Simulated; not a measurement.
# C3OH8, a composed functional: a self-consistent calculation at fixed positions

Program: an electronic-structure code (development build), plane waves with its own PAW datasets. The system is an isolated atom, molecule or cluster in a periodic box.

## Input

Lengths are in Å, energies in eV and positions fractional. Keys for the starting density, mixing and convergence are left out.

```yaml
crystal:
  lattice:
    - [13.028104, 0.0, 0.0]
    - [0.0, 12.839213, 0.0]
    - [0.0, 0.0, 13.692409]
  atoms:
    - { symbol: C, position: [0.511992835, 0.442250519, 0.575898181] }
    - { symbol: C, position: [0.542747552, 0.554496692, 0.540159651] }
    - { symbol: O, position: [0.462974543, 0.608997419, 0.502347523] }
    - { symbol: C, position: [0.451162396, 0.575467442, 0.408635359] }
    - { symbol: H, position: [0.560945098, 0.430354556, 0.633361401] }
    - { symbol: H, position: [0.431019309, 0.451111987, 0.59876424] }
    - { symbol: H, position: [0.523912778, 0.391002581, 0.516836982] }
    - { symbol: H, position: [0.614666449, 0.555708072, 0.491698176] }
    - { symbol: H, position: [0.571653104, 0.605578921, 0.612939398] }
    - { symbol: H, position: [0.43589391, 0.485794826, 0.407319307] }
    - { symbol: H, position: [0.525220093, 0.586735986, 0.371418512] }
    - { symbol: H, position: [0.385333551, 0.605233446, 0.366638599] }
kpoints:
  mp_grid: { grid: [1, 1, 1], shift: [0.0, 0.0, 0.0] }
magnetization:
  spin_polarized: false
scf:
  occupations: { method: fermi_dirac }
  lower_state_search: "off"
hamiltonian:
  pseudopotentials: { kind: paw }
  xc: { exchange: slater, correlation: pbe }
basis:
  ecutwfc: 420
```

## Result

- Free energy: -1379.9023 eV per cell, -114.9919 eV per atom (its zero depends on the PAW datasets)
- Energy extrapolated to zero smearing: -1379.9023 eV per cell
- Valence electrons: 26
- k-points at the start of the run: 1
- Spin: not polarised

Electrons near each atom are the smooth valence density's integral over a sphere (radii in Å: C 1.06, O 0.95, H 0.66). The spheres may overlap, only waves up to 11 Å⁻¹ are summed, and the values aren't ionic charges.

| Atom | Electrons |
|---|---|
| C 1 | 4.67 |
| C 2 | 4.72 |
| O 3 | 6.07 |
| C 4 | 4.84 |
| H 5 | 0.94 |
| H 6 | 0.82 |
| H 7 | 0.90 |
| H 8 | 0.80 |
| H 9 | 0.70 |
| H 10 | 0.78 |
| H 11 | 0.85 |
| H 12 | 0.84 |

Long-wave Fourier components of the smooth valence density, as its integral over the cell times exp(-iG·r), in electrons:

| h k l | d, Å | Re | Im |
|---|---|---|---|
| 0 0 1 | 13.692 | -22.7 | 0.80 |
| 1 0 0 | 13.028 | -24.0 | -0.96 |
| 0 1 0 | 12.839 | -22.1 | 6.11 |
| 1 0 1 | 9.438 | 19.3 | -0.14 |
| 1 0 -1 | 9.438 | 22.8 | 1.65 |
| 0 1 1 | 9.366 | 21.3 | -6.35 |
| 0 1 -1 | 9.366 | 17.2 | -4.74 |
| 1 1 0 | 9.145 | 21.5 | -4.89 |
| 1 -1 0 | 9.145 | 19.3 | 6.17 |
| 1 1 1 | 7.605 | -19.1 | 4.88 |
| 1 1 -1 | 7.605 | -18.4 | 4.29 |
| 1 -1 1 | 7.605 | -13.5 | -4.06 |
| 1 -1 -1 | 7.605 | -20.3 | -6.97 |
| 0 0 2 | 6.846 | 14.8 | -1.78 |

This state isn't known to be the ground state.
